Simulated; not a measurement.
# Ta4Se7Ga, PBE: a self-consistent calculation at fixed positions

Program: an electronic-structure code (development build), plane waves with its own PAW datasets. The cell is a crystal's, with a point defect. It was generated, and needn't be a real material.

## Input

Lengths are in Å, energies in eV and positions fractional. Keys for the starting density, mixing and convergence are left out.

```yaml
crystal:
  lattice:
    - [-0.000667, 5.039889, 5.038062]
    - [5.057885, -0.006481, 5.043876]
    - [5.047637, 5.035454, 0.003768]
  atoms:
    - { symbol: Ta, position: [0.605145, 0.582138, 0.60484] }
    - { symbol: Ta, position: [0.190681, 0.629499, 0.594072] }
    - { symbol: Ta, position: [0.61168, 0.587299, 0.206103] }
    - { symbol: Ta, position: [0.617222, 0.16838, 0.617878] }
    - { symbol: Se, position: [0.4076, 0.859329, 0.874102] }
    - { symbol: Se, position: [0.863278, 0.87596, 0.394218] }
    - { symbol: Se, position: [0.851643, 0.403762, 0.869977] }
    - { symbol: Se, position: [0.353773, 0.369162, 0.367471] }
    - { symbol: Se, position: [0.918028, 0.381608, 0.352657] }
    - { symbol: Se, position: [0.373836, 0.356474, 0.896714] }
    - { symbol: Se, position: [0.391473, 0.911079, 0.342209] }
    - { symbol: Ga, position: [0.991423, 0.977164, 0.014871] }
kpoints:
  mp_grid: { grid: [3, 3, 3], shift: [0.0, 0.5, 0.0] }
magnetization:
  spin_polarized: false
scf:
  occupations: { method: fermi_dirac }
  lower_state_search: "off"
hamiltonian:
  pseudopotentials: { kind: paw }
  xc: pbe
basis:
  ecutwfc: 420
```

## Result

- Free energy: -81800.1771 eV per cell, -6816.6814 eV per atom (its zero depends on the PAW datasets)
- Energy extrapolated to zero smearing: -81800.0871 eV per cell
- Valence electrons: 177
- k-points at the start of the run: 14
- Spin: not polarised

Electrons near each atom are the smooth valence density's integral over a sphere (radii in Å: Ta 1.40, Se 1.40, Ga 1.40). The spheres may overlap, only waves up to 11 Å⁻¹ are summed, and the values aren't ionic charges.

| Atom | Electrons |
|---|---|
| Ta 1 | 11.67 |
| Ta 2 | 11.32 |
| Ta 3 | 11.56 |
| Ta 4 | 11.35 |
| Se 5 | 15.20 |
| Se 6 | 15.34 |
| Se 7 | 15.19 |
| Se 8 | 15.25 |
| Se 9 | 15.46 |
| Se 10 | 15.52 |
| Se 11 | 15.41 |
| Ga 12 | 12.15 |

Long-wave Fourier components of the smooth valence density, as its integral over the cell times exp(-iG·r), in electrons:

| h k l | d, Å | Re | Im |
|---|---|---|---|
| 0 1 0 | 5.833 | -18.5 | 0.04 |
| 1 0 0 | 5.824 | -20.4 | 2.16 |
| 1 1 1 | 5.823 | 1.34 | -12.2 |
| 0 0 1 | 5.818 | -16.7 | -5.25 |
| 0 1 1 | 5.053 | 13.4 | -12.8 |
| 1 0 1 | 5.041 | 7.72 | -14.9 |
| 1 1 0 | 5.039 | 8.94 | -10.5 |
| 1 -1 0 | 3.573 | 0.07 | -0.97 |
| 1 2 1 | 3.571 | 25.4 | -0.17 |
| 1 1 2 | 3.565 | 25.8 | -0.38 |
| 1 0 -1 | 3.565 | 1.40 | 3.58 |
| 0 1 -1 | 3.564 | 1.33 | 0.83 |
| 2 1 1 | 3.563 | 26.8 | 3.70 |
| 0 2 1 | 3.049 | 21.8 | 1.79 |

This state isn't known to be the ground state.
